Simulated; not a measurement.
# LuSb2O4Br, r2SCAN: a self-consistent calculation at fixed positions

Program: an electronic-structure code (development build), plane waves with its own PAW datasets. The cell is a known structure type with other elements put in, at an estimated volume, with no exact symmetry. It was generated, and needn't be a real material.

## Input

Lengths are in Å, energies in eV and positions fractional. Keys for the starting density, mixing and convergence are left out.

```yaml
crystal:
  lattice:
    - [3.86827819, 0.05237934, -0.05151291]
    - [0.05237934, 3.8699647, -0.01177228]
    - [-0.12231786, -0.02795224, 8.96929585]
  atoms:
    - { symbol: Lu, position: [0.026618, 0.982531, 0.003259] }
    - { symbol: Sb, position: [0.52527, 0.514411, 0.734891] }
    - { symbol: Sb, position: [0.479606, 0.542752, 0.245972] }
    - { symbol: O, position: [0.409448, 0.985806, 0.855597] }
    - { symbol: O, position: [0.999354, 0.545265, 0.850904] }
    - { symbol: O, position: [0.507178, 0.037832, 0.141634] }
    - { symbol: O, position: [0.001928, 0.502971, 0.143919] }
    - { symbol: Br, position: [0.01731, 0.916185, 0.511034] }
kpoints:
  mp_grid: { grid: [5, 5, 2], shift: [0.0, 0.0, 0.5] }
magnetization:
  spin_polarized: false
scf:
  occupations: { method: fermi_dirac }
  lower_state_search: "off"
hamiltonian:
  pseudopotentials: { kind: paw }
  xc: r2scan
basis:
  ecutwfc: 500
```

## Result

- Free energy: -32814.2234 eV per cell, -4101.7779 eV per atom (its zero depends on the PAW datasets)
- Energy extrapolated to zero smearing: -32814.2233 eV per cell
- Valence electrons: 86
- k-points at the start of the run: 25
- Spin: not polarised

Electrons near each atom are the smooth valence density's integral over a sphere (radii in Å: Lu 1.40, Sb 1.40, O 0.95, Br 1.40). The spheres may overlap, only waves up to 11 Å⁻¹ are summed, and the values aren't ionic charges.

| Atom | Electrons |
|---|---|
| Lu 1 | 23.21 |
| Sb 2 | 12.90 |
| Sb 3 | 13.05 |
| O 4 | 5.76 |
| O 5 | 5.75 |
| O 6 | 5.77 |
| O 7 | 5.78 |
| Br 8 | 6.08 |

Long-wave Fourier components of the smooth valence density, as its integral over the cell times exp(-iG·r), in electrons:

| h k l | d, Å | Re | Im |
|---|---|---|---|
| 0 0 1 | 8.967 | 30.6 | 0.12 |
| 0 0 2 | 4.483 | -2.21 | -4.26 |
| 0 1 0 | 3.869 | 2.67 | 8.69 |
| 1 0 0 | 3.866 | 3.64 | -5.95 |
| 1 0 -1 | 3.585 | 16.5 | -5.08 |
| 0 1 -1 | 3.560 | 17.1 | 0.78 |
| 0 1 1 | 3.545 | 15.8 | 0.35 |
| 1 0 1 | 3.516 | 15.3 | -3.79 |
| 0 0 3 | 2.989 | -0.25 | -0.72 |
| 1 0 -2 | 2.967 | 33.7 | -4.41 |
| 0 1 -2 | 2.937 | 38.5 | -1.35 |
| 0 1 2 | 2.921 | 34.2 | 1.24 |
| 1 0 2 | 2.890 | 37.9 | -1.22 |
| 1 1 0 | 2.772 | 18.7 | -3.23 |

This state isn't known to be the ground state.
